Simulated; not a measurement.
# W2BiCuO8, PBE: a self-consistent calculation at fixed positions

Program: an electronic-structure code (development build), plane waves with its own PAW datasets. The cell matches entry 2002544 of the Crystallography Open Database, at 1.012 times its volume per atom.

## Input

Lengths are in Å, energies in eV and positions fractional. Keys for the starting density, mixing and convergence are left out.

```yaml
crystal:
  lattice:
    - [6.097255, 0.0, 0.0]
    - [-2.116492, 5.727756, 0.0]
    - [-0.163102, -2.106083, 4.559621]
  atoms:
    - { symbol: W, position: [0.0449, 0.6198, 0.3987] }
    - { symbol: W, position: [0.3816, 0.5812, 0.8943] }
    - { symbol: Bi, position: [0.7119, 0.0995, 0.6489] }
    - { symbol: Cu, position: [0.2125, 0.1007, 0.1463] }
    - { symbol: O, position: [0.167, 0.794, 0.186] }
    - { symbol: O, position: [0.943, 0.847, 0.621] }
    - { symbol: O, position: [0.796, 0.367, 0.119] }
    - { symbol: O, position: [0.204, 0.392, 0.102] }
    - { symbol: O, position: [0.497, 0.365, 0.647] }
    - { symbol: O, position: [0.66, 0.815, 0.096] }
    - { symbol: O, position: [0.047, 0.411, 0.617] }
    - { symbol: O, position: [0.371, 0.792, 0.685] }
kpoints:
  mp_grid: { grid: [3, 4, 4], shift: [0.5, 0.5, 0.0] }
magnetization:
  spin_polarized: false
scf:
  occupations: { method: fermi_dirac }
  lower_state_search: "off"
hamiltonian:
  pseudopotentials: { kind: paw }
  xc: pbe
basis:
  ecutwfc: 420
```

## Result

- Free energy: -44331.1876 eV per cell, -3694.2656 eV per atom (its zero depends on the PAW datasets)
- Energy extrapolated to zero smearing: -44331.1870 eV per cell
- Valence electrons: 110
- k-points at the start of the run: 24
- Spin: not polarised

Electrons near each atom are the smooth valence density's integral over a sphere (radii in Å: W 1.40, Bi 1.40, Cu 1.40, O 0.95). The spheres may overlap, only waves up to 11 Å⁻¹ are summed, and the values aren't ionic charges.

| Atom | Electrons |
|---|---|
| W 1 | 13.98 |
| W 2 | 13.60 |
| Bi 3 | 12.55 |
| Cu 4 | 18.67 |
| O 5 | 5.85 |
| O 6 | 5.80 |
| O 7 | 5.77 |
| O 8 | 5.80 |
| O 9 | 5.72 |
| O 10 | 5.76 |
| O 11 | 5.77 |
| O 12 | 5.77 |

Long-wave Fourier components of the smooth valence density, as the integral over the cell of the density times exp(-iG·r), in electrons:

| h k l | d, Å | Re | Im |
|---|---|---|---|
| 1 0 0 | 5.615 | 7.85 | -19.8 |
| 0 1 0 | 5.200 | -2.06 | 1.25 |
| 1 -1 0 | 4.875 | -5.29 | 4.28 |
| 0 0 1 | 4.560 | 5.09 | -2.76 |
| 0 1 -1 | 4.485 | 2.71 | 0.70 |
| 1 0 -1 | 3.923 | 5.48 | 2.45 |
| 1 -1 1 | 3.789 | -1.70 | -1.68 |
| 1 1 -1 | 3.276 | 16.5 | -36.7 |
| 1 0 1 | 3.250 | -23.0 | -28.9 |
| 1 1 0 | 3.239 | 1.43 | 4.20 |
| 2 -1 0 | 3.007 | -14.1 | -23.9 |
| 1 -1 -1 | 3.006 | 32.8 | 9.28 |
| 1 -2 1 | 2.904 | 17.4 | -27.9 |
| 0 1 1 | 2.881 | -0.52 | -8.91 |

This state isn't known to be the ground state.
